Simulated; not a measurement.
# NiGa17N18, PBE: a self-consistent calculation at fixed positions

Program: an electronic-structure code (development build), plane waves with its own PAW datasets. The cell is a crystal's, with a point defect. It was generated, and needn't be a real material.

## Input

Lengths are in Å, energies in eV and positions fractional. Keys for the starting density, mixing and convergence are left out.

```yaml
crystal:
  lattice:
    - [9.54437757, 0.0, 0.0]
    - [-4.77218879, 8.26567344, 0.0]
    - [0.0, 0.0, 5.13805659]
  atoms:
    - { symbol: Ni, position: [0.111111111, 0.888888889, 0.0], spin: 2.0 }
    - { symbol: Ga, position: [0.111111111, 0.222222222, 0.0] }
    - { symbol: Ga, position: [0.111111111, 0.555555556, 0.0] }
    - { symbol: Ga, position: [0.444444444, 0.888888889, 0.0] }
    - { symbol: Ga, position: [0.444444444, 0.222222222, 0.0] }
    - { symbol: Ga, position: [0.444444444, 0.555555556, 0.0] }
    - { symbol: Ga, position: [0.777777778, 0.888888889, 0.0] }
    - { symbol: Ga, position: [0.777777778, 0.222222222, 0.0] }
    - { symbol: Ga, position: [0.777777778, 0.555555556, 0.0] }
    - { symbol: Ga, position: [0.222222222, 0.777777778, 0.5] }
    - { symbol: Ga, position: [0.222222222, 0.111111111, 0.5] }
    - { symbol: Ga, position: [0.222222222, 0.444444444, 0.5] }
    - { symbol: Ga, position: [0.555555556, 0.777777778, 0.5] }
    - { symbol: Ga, position: [0.555555556, 0.111111111, 0.5] }
    - { symbol: Ga, position: [0.555555556, 0.444444444, 0.5] }
    - { symbol: Ga, position: [0.888888889, 0.777777778, 0.5] }
    - { symbol: Ga, position: [0.888888889, 0.111111111, 0.5] }
    - { symbol: Ga, position: [0.888888889, 0.444444444, 0.5] }
    - { symbol: "N", position: [0.111111111, 0.888888889, 0.38171528] }
    - { symbol: "N", position: [0.111111111, 0.222222222, 0.379] }
    - { symbol: "N", position: [0.111111111, 0.555555556, 0.379] }
    - { symbol: "N", position: [0.444444444, 0.888888889, 0.379] }
    - { symbol: "N", position: [0.444444444, 0.222222222, 0.379] }
    - { symbol: "N", position: [0.444444444, 0.555555556, 0.379] }
    - { symbol: "N", position: [0.777777778, 0.888888889, 0.379] }
    - { symbol: "N", position: [0.777777778, 0.222222222, 0.379] }
    - { symbol: "N", position: [0.777777778, 0.555555556, 0.379] }
    - { symbol: "N", position: [0.223021602, 0.776978398, 0.878129475] }
    - { symbol: "N", position: [0.223021602, 0.112709871, 0.878129475] }
    - { symbol: "N", position: [0.222222222, 0.444444444, 0.879] }
    - { symbol: "N", position: [0.555555556, 0.777777778, 0.879] }
    - { symbol: "N", position: [0.555555556, 0.111111111, 0.879] }
    - { symbol: "N", position: [0.555555556, 0.444444444, 0.879] }
    - { symbol: "N", position: [0.887290129, 0.776978398, 0.878129475] }
    - { symbol: "N", position: [0.888888889, 0.111111111, 0.879] }
    - { symbol: "N", position: [0.888888889, 0.444444444, 0.879] }
kpoints:
  mp_grid: { grid: [2, 2, 4], shift: [0.0, 0.0, 0.5] }
magnetization:
  spin_polarized: true
scf:
  occupations: { method: fermi_dirac, width: 0.0177 }
hamiltonian:
  pseudopotentials: { kind: paw }
  xc: pbe
basis:
  ecutwfc: 420
total_charge: -1
```

## Result

- Free energy: -77064.2437 eV per cell, -2140.6734 eV per atom (its zero depends on the PAW datasets)
- Energy extrapolated to zero smearing: -77064.2412 eV per cell
- Valence electrons: 330
- k-points at the start of the run: 4
- Spin: collinear

Electrons near each atom are the smooth valence density's integral over a sphere (radii in Å: Ni 1.38, Ga 1.40, N 1.02). The spheres may overlap, only waves up to 11 Å⁻¹ are summed, and the values aren't ionic charges. The spin moments are the program's own, from other spheres that don't overlap.

| Atom | Electrons | Spin moment, μB |
|---|---|---|
| Ni 1 | 18.23 | 1.31 |
| Ga 2 | 13.07 | 0.00 |
| Ga 3 | 13.07 | 0.00 |
| Ga 4 | 13.07 | 0.00 |
| Ga 5 | 13.07 | 0.00 |
| Ga 6 | 13.06 | 0.00 |
| Ga 7 | 13.07 | 0.00 |
| Ga 8 | 13.07 | 0.00 |
| Ga 9 | 13.07 | 0.00 |
| Ga 10 | 13.06 | 0.00 |
| Ga 11 | 13.06 | 0.00 |
| Ga 12 | 13.06 | 0.00 |
| Ga 13 | 13.06 | 0.00 |
| Ga 14 | 13.06 | 0.00 |
| Ga 15 | 13.06 | 0.00 |
| Ga 16 | 13.06 | 0.00 |
| Ga 17 | 13.06 | 0.00 |
| Ga 18 | 13.06 | 0.00 |
| N 19 | 4.99 | 0.10 |
| N 20 | 5.03 | 0.00 |
| N 21 | 5.03 | 0.00 |
| N 22 | 5.03 | 0.00 |
| N 23 | 5.03 | 0.00 |
| N 24 | 5.04 | 0.00 |
| N 25 | 5.03 | 0.00 |
| N 26 | 5.04 | 0.00 |
| N 27 | 5.03 | 0.00 |
| N 28 | 5.00 | 0.09 |
| N 29 | 5.00 | 0.09 |
| N 30 | 5.03 | 0.01 |
| N 31 | 5.03 | 0.01 |
| N 32 | 5.03 | 0.00 |
| N 33 | 5.03 | 0.01 |
| N 34 | 5.00 | 0.09 |
| N 35 | 5.03 | 0.00 |
| N 36 | 5.03 | 0.00 |

Long-wave Fourier components of the smooth valence density, as its integral over the cell times exp(-iG·r), in electrons:

| h k l | d, Å | Re | Im |
|---|---|---|---|
| 0 1 0 | 8.266 | 3.83 | 3.27 |
| 1 0 0 | 8.266 | 3.83 | -3.27 |
| 1 -1 0 | 8.266 | 0.92 | -4.95 |
| 0 0 1 | 5.138 | 4.95 | 0.17 |
| 1 1 0 | 4.772 | 4.83 | 0.00 |
| 1 -2 0 | 4.772 | -2.41 | -4.18 |
| 2 -1 0 | 4.772 | -2.41 | -4.18 |
| 0 1 1 | 4.364 | 3.59 | 3.09 |
| 0 1 -1 | 4.364 | 3.70 | 3.10 |
| 1 0 1 | 4.364 | 3.70 | -3.10 |
| 1 0 -1 | 4.364 | 3.59 | -3.09 |
| 1 -1 1 | 4.364 | 0.88 | -4.65 |
| 1 -1 -1 | 4.364 | 0.83 | -4.75 |
| 0 2 0 | 4.133 | 0.66 | 4.72 |

This state isn't known to be the ground state.
